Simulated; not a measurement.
# Te4Ce2, PBEsol: a self-consistent calculation at fixed positions

Program: an electronic-structure code (development build), plane waves with its own PAW datasets. The cell matches entry 9008336 of the Crystallography Open Database, at 1.005 times its volume per atom.

## Input

Lengths are in Å, energies in eV and positions fractional. Keys for the starting density, mixing and convergence are left out.

```yaml
crystal:
  lattice:
    - [4.528143, 0.0, 0.0]
    - [0.0, 4.528143, 0.0]
    - [0.0, 0.0, 9.13643]
  atoms:
    - { symbol: Te, position: [0.0, 0.0, 0.0] }
    - { symbol: Te, position: [0.5, 0.5, 0.0] }
    - { symbol: Te, position: [0.5, 0.0, 0.625] }
    - { symbol: Te, position: [0.0, 0.5, 0.375] }
    - { symbol: Ce, position: [0.5, 0.0, 0.26] }
    - { symbol: Ce, position: [0.0, 0.5, 0.74] }
kpoints:
  mp_grid: { grid: [4, 4, 2], shift: [0.0, 0.0, 0.0] }
magnetization:
  spin_polarized: false
scf:
  occupations: { method: methfessel_paxton, width: 0.0133 }
  lower_state_search: "off"
hamiltonian:
  pseudopotentials: { kind: paw }
  xc: pbesol
basis:
  ecutwfc: 420
```

## Result

- Free energy: -40582.5353 eV per cell, -6763.7559 eV per atom (its zero depends on the PAW datasets)
- Energy extrapolated to zero smearing: -40582.5355 eV per cell
- Valence electrons: 88
- k-points at the start of the run: 12
- Spin: not polarised

Electrons near each atom are the smooth valence density's integral over a sphere (radii in Å: Te 1.40, Ce 1.40). The spheres may overlap, only waves up to 11 Å⁻¹ are summed, and the values aren't ionic charges.

| Atom | Electrons |
|---|---|
| Te 1 | 14.12 |
| Te 2 | 14.12 |
| Te 3 | 14.13 |
| Te 4 | 14.13 |
| Ce 5 | 9.25 |
| Ce 6 | 9.25 |

Long-wave Fourier components of the smooth valence density, as its integral over the cell times exp(-iG·r), in electrons:

| h k l | d, Å | Re | Im |
|---|---|---|---|
| 0 0 1 | 9.136 | 7.37 | 0.00 |
| 0 0 2 | 4.568 | 9.76 | 0.00 |
| 0 1 1 | 4.057 | 0.00 | 3.06 |
| 0 1 -1 | 4.057 | 0.00 | -3.06 |
| 1 0 1 | 4.057 | 0.00 | -3.06 |
| 1 0 -1 | 4.057 | 0.00 | 3.06 |
| 0 1 2 | 3.216 | 0.00 | -18.8 |
| 0 1 -2 | 3.216 | 0.00 | 18.8 |
| 1 0 2 | 3.216 | 0.00 | 18.8 |
| 1 0 -2 | 3.216 | 0.00 | -18.8 |
| 1 1 0 | 3.202 | -10.1 | 0.00 |
| 1 -1 0 | 3.202 | -10.1 | 0.00 |
| 0 0 3 | 3.046 | 34.0 | 0.00 |
| 1 1 1 | 3.022 | 32.8 | 0.00 |

This state isn't known to be the ground state.
